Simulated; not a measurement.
# H2HgCs2, PBE: a self-consistent calculation at fixed positions

Program: an electronic-structure code (development build), plane waves with its own PAW datasets. The cell is a known structure type with other elements put in, at an estimated volume. It was generated, and needn't be a real material.

## Input

Lengths are in Å, energies in eV and positions fractional. Keys for the starting density, mixing and convergence are left out.

```yaml
crystal:
  lattice:
    - [0.0, 4.398843, 0.0]
    - [4.398843, 0.0, 0.0]
    - [2.199421, 2.199421, -7.33646]
  atoms:
    - { symbol: H, position: [0.136, 0.136, 0.728] }
    - { symbol: H, position: [0.864, 0.864, 0.272] }
    - { symbol: Hg, position: [0.0, 0.0, 0.0] }
    - { symbol: Cs, position: [0.343, 0.343, 0.314] }
    - { symbol: Cs, position: [0.657, 0.657, 0.686] }
kpoints:
  mp_grid: { grid: [4, 4, 3], shift: [0.5, 0.5, 0.5] }
magnetization:
  spin_polarized: false
scf:
  occupations: { method: methfessel_paxton, width: 0.2019 }
  lower_state_search: "off"
hamiltonian:
  pseudopotentials: { kind: paw }
  xc: pbe
basis:
  ecutwfc: 420
```

## Result

- Free energy: -25186.2795 eV per cell, -5037.2559 eV per atom (its zero depends on the PAW datasets)
- Energy extrapolated to zero smearing: -25186.2799 eV per cell
- Valence electrons: 40
- k-points at the start of the run: 16
- Spin: not polarised

Electrons near each atom are the smooth valence density's integral over a sphere (radii in Å: H 0.66, Hg 1.40, Cs 1.40). The spheres may overlap, only waves up to 11 Å⁻¹ are summed, and the values aren't ionic charges.

| Atom | Electrons |
|---|---|
| H 1 | 0.60 |
| H 2 | 0.60 |
| Hg 3 | 18.56 |
| Cs 4 | 6.70 |
| Cs 5 | 6.70 |

Long-wave Fourier components of the smooth valence density, as its integral over the cell times exp(-iG·r), in electrons:

| h k l | d, Å | Re | Im |
|---|---|---|---|
| 0 0 1 | 7.337 | 12.4 | 0.00 |
| 0 1 0 | 4.214 | 11.3 | 0.00 |
| 0 1 1 | 4.214 | 11.3 | 0.00 |
| 1 0 0 | 4.214 | 11.3 | 0.00 |
| 1 0 1 | 4.214 | 11.3 | 0.00 |
| 0 0 2 | 3.668 | 7.02 | 0.00 |
| 0 1 2 | 3.271 | 18.8 | 0.00 |
| 1 0 2 | 3.271 | 18.8 | 0.00 |
| 0 1 -1 | 3.271 | 18.8 | 0.00 |
| 1 0 -1 | 3.271 | 18.8 | 0.00 |
| 1 1 1 | 3.111 | 20.9 | 0.00 |
| 1 -1 0 | 3.111 | 20.9 | 0.00 |
| 1 1 2 | 2.864 | 9.57 | 0.00 |
| 1 1 0 | 2.864 | 9.57 | 0.00 |

This state isn't known to be the ground state.
